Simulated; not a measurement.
# Sn4Pt4Gd4, r2SCAN: a self-consistent calculation at fixed positions

Program: an electronic-structure code (development build), plane waves with its own PAW datasets. The cell is a known structure type with other elements put in, at an estimated volume. It was generated, and needn't be a real material.

## Input

Lengths are in Å, energies in eV and positions fractional. Keys for the starting density, mixing and convergence are left out.

```yaml
crystal:
  lattice:
    - [7.213782, 0.0, 0.0]
    - [0.0, 4.582452, 0.0]
    - [0.0, 0.0, 7.881061]
  atoms:
    - { symbol: Sn, position: [0.301, 0.25, 0.41] }
    - { symbol: Sn, position: [0.199, 0.75, 0.91] }
    - { symbol: Sn, position: [0.801, 0.25, 0.09] }
    - { symbol: Sn, position: [0.699, 0.75, 0.59] }
    - { symbol: Pt, position: [0.199, 0.25, 0.09] }
    - { symbol: Pt, position: [0.301, 0.75, 0.59] }
    - { symbol: Pt, position: [0.699, 0.25, 0.41] }
    - { symbol: Pt, position: [0.801, 0.75, 0.91] }
    - { symbol: Gd, position: [0.0, 0.25, 0.7] }
    - { symbol: Gd, position: [0.5, 0.75, 0.2] }
    - { symbol: Gd, position: [0.5, 0.25, 0.8] }
    - { symbol: Gd, position: [0.0, 0.75, 0.3] }
kpoints:
  mp_grid: { grid: [3, 4, 3], shift: [0.5, 0.0, 0.0] }
magnetization:
  spin_polarized: false
scf:
  occupations: { method: fermi_dirac, width: 0.0279 }
  lower_state_search: standard
hamiltonian:
  pseudopotentials: { kind: paw }
  xc: r2scan
basis:
  ecutwfc: 500
```

## Result

- Free energy: -111667.5804 eV per cell, -9305.6317 eV per atom (its zero depends on the PAW datasets)
- Energy extrapolated to zero smearing: -111667.5591 eV per cell
- Valence electrons: 200
- k-points at the start of the run: 19 (the crystal's symmetry wasn't imposed)
- Spin: not polarised

Electrons near each atom are the smooth valence density's integral over a sphere (radii in Å: Sn 1.40, Pt 1.40, Gd 1.40). The spheres may overlap, only waves up to 11 Å⁻¹ are summed, and the values aren't ionic charges.

| Atom | Electrons |
|---|---|
| Sn 1 | 12.51 |
| Sn 2 | 12.51 |
| Sn 3 | 12.51 |
| Sn 4 | 12.51 |
| Pt 5 | 17.13 |
| Pt 6 | 17.13 |
| Pt 7 | 17.13 |
| Pt 8 | 17.13 |
| Gd 9 | 15.85 |
| Gd 10 | 15.85 |
| Gd 11 | 15.85 |
| Gd 12 | 15.85 |

Long-wave Fourier components of the smooth valence density, as the integral over the cell of the density times exp(-iG·r), in electrons:

| h k l | d, Å | Re | Im |
|---|---|---|---|
| 1 0 1 | 5.321 | 10.3 | 0.00 |
| 1 0 -1 | 5.321 | 10.3 | 0.00 |
| 0 1 1 | 3.962 | -1.50 | 0.00 |
| 0 1 -1 | 3.962 | 1.51 | 0.00 |
| 0 0 2 | 3.941 | -1.66 | 0.00 |
| 2 0 0 | 3.607 | -22.6 | 0.00 |
| 1 1 1 | 3.472 | -10.1 | 0.00 |
| 1 1 -1 | 3.472 | -10.1 | 0.00 |
| 1 -1 1 | 3.472 | 10.1 | 0.00 |
| 1 -1 -1 | 3.472 | 10.1 | 0.00 |
| 1 0 2 | 3.458 | -10.8 | 0.00 |
| 1 0 -2 | 3.458 | 10.8 | 0.00 |
| 2 0 1 | 3.280 | -3.82 | 0.00 |
| 2 0 -1 | 3.280 | 3.82 | 0.00 |

This state isn't known to be the ground state. Spin polarisation was switched off, and a magnetic state may lie much lower.
